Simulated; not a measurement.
# Se4Pt4Bi4, BLYP: a self-consistent calculation at fixed positions

Program: an electronic-structure code (development build), plane waves with its own PAW datasets. The cell is a known structure type with other elements put in, then strained and with its atoms displaced. It was generated, and needn't be a real material.

## Input

Lengths are in Å, energies in eV and positions fractional. Keys for the starting density, mixing and convergence are left out.

```yaml
crystal:
  lattice:
    - [7.618609, 0.032974, 0.001522]
    - [0.020455, 4.73537, 0.019757]
    - [0.001769, 0.037023, 8.895414]
  atoms:
    - { symbol: Se, position: [0.344498, 0.224433, 0.086922] }
    - { symbol: Se, position: [0.206955, 0.73194, 0.562955] }
    - { symbol: Se, position: [0.777552, 0.283196, 0.380286] }
    - { symbol: Se, position: [0.670348, 0.796044, 0.892458] }
    - { symbol: Pt, position: [0.661446, 0.288217, 0.096957] }
    - { symbol: Pt, position: [0.823774, 0.773325, 0.591715] }
    - { symbol: Pt, position: [0.202206, 0.209723, 0.46732] }
    - { symbol: Pt, position: [0.345561, 0.765641, 0.916634] }
    - { symbol: Bi, position: [0.503533, 0.367406, 0.696197] }
    - { symbol: Bi, position: [0.988468, 0.728293, 0.191203] }
    - { symbol: Bi, position: [0.970917, 0.21991, 0.802708] }
    - { symbol: Bi, position: [0.540794, 0.797976, 0.330617] }
kpoints:
  mp_grid: { grid: [3, 4, 2], shift: [0.0, 0.0, 0.5] }
magnetization:
  spin_polarized: false
scf:
  occupations: { method: fermi_dirac }
  lower_state_search: "off"
hamiltonian:
  pseudopotentials: { kind: paw }
  xc: blyp
basis:
  ecutwfc: 420
```

## Result

- Free energy: -121815.7741 eV per cell, -10151.3145 eV per atom (its zero depends on the PAW datasets)
- Energy extrapolated to zero smearing: -121815.6519 eV per cell
- Valence electrons: 196
- k-points at the start of the run: 12
- Spin: not polarised

Electrons near each atom are the smooth valence density's integral over a sphere (radii in Å: Se 1.40, Pt 1.40, Bi 1.40). The spheres may overlap, only waves up to 11 Å⁻¹ are summed, and the values aren't ionic charges.

| Atom | Electrons |
|---|---|
| Se 1 | 14.93 |
| Se 2 | 15.00 |
| Se 3 | 14.86 |
| Se 4 | 14.89 |
| Pt 5 | 16.83 |
| Pt 6 | 16.68 |
| Pt 7 | 16.83 |
| Pt 8 | 16.79 |
| Bi 9 | 12.65 |
| Bi 10 | 12.60 |
| Bi 11 | 12.61 |
| Bi 12 | 12.63 |

Long-wave Fourier components of the smooth valence density, as the integral over the cell of the density times exp(-iG·r), in electrons:

| h k l | d, Å | Re | Im |
|---|---|---|---|
| 0 0 1 | 8.895 | -4.29 | 2.77 |
| 1 0 0 | 7.618 | -14.5 | 7.42 |
| 1 0 1 | 5.787 | -18.6 | 5.72 |
| 1 0 -1 | 5.785 | -29.5 | 2.46 |
| 0 1 0 | 4.735 | 1.82 | 2.91 |
| 0 0 2 | 4.448 | 19.2 | -1.69 |
| 0 1 1 | 4.194 | -15.1 | -3.83 |
| 0 1 -1 | 4.165 | 19.6 | -2.45 |
| 1 1 0 | 4.037 | 3.36 | -1.94 |
| 1 -1 0 | 4.006 | 3.62 | -6.33 |
| 1 0 2 | 3.841 | -11.8 | -27.8 |
| 1 0 -2 | 3.840 | 3.13 | -15.5 |
| 2 0 0 | 3.809 | -25.8 | 2.19 |
| 1 1 1 | 3.687 | 5.05 | 5.18 |

This state isn't known to be the ground state.
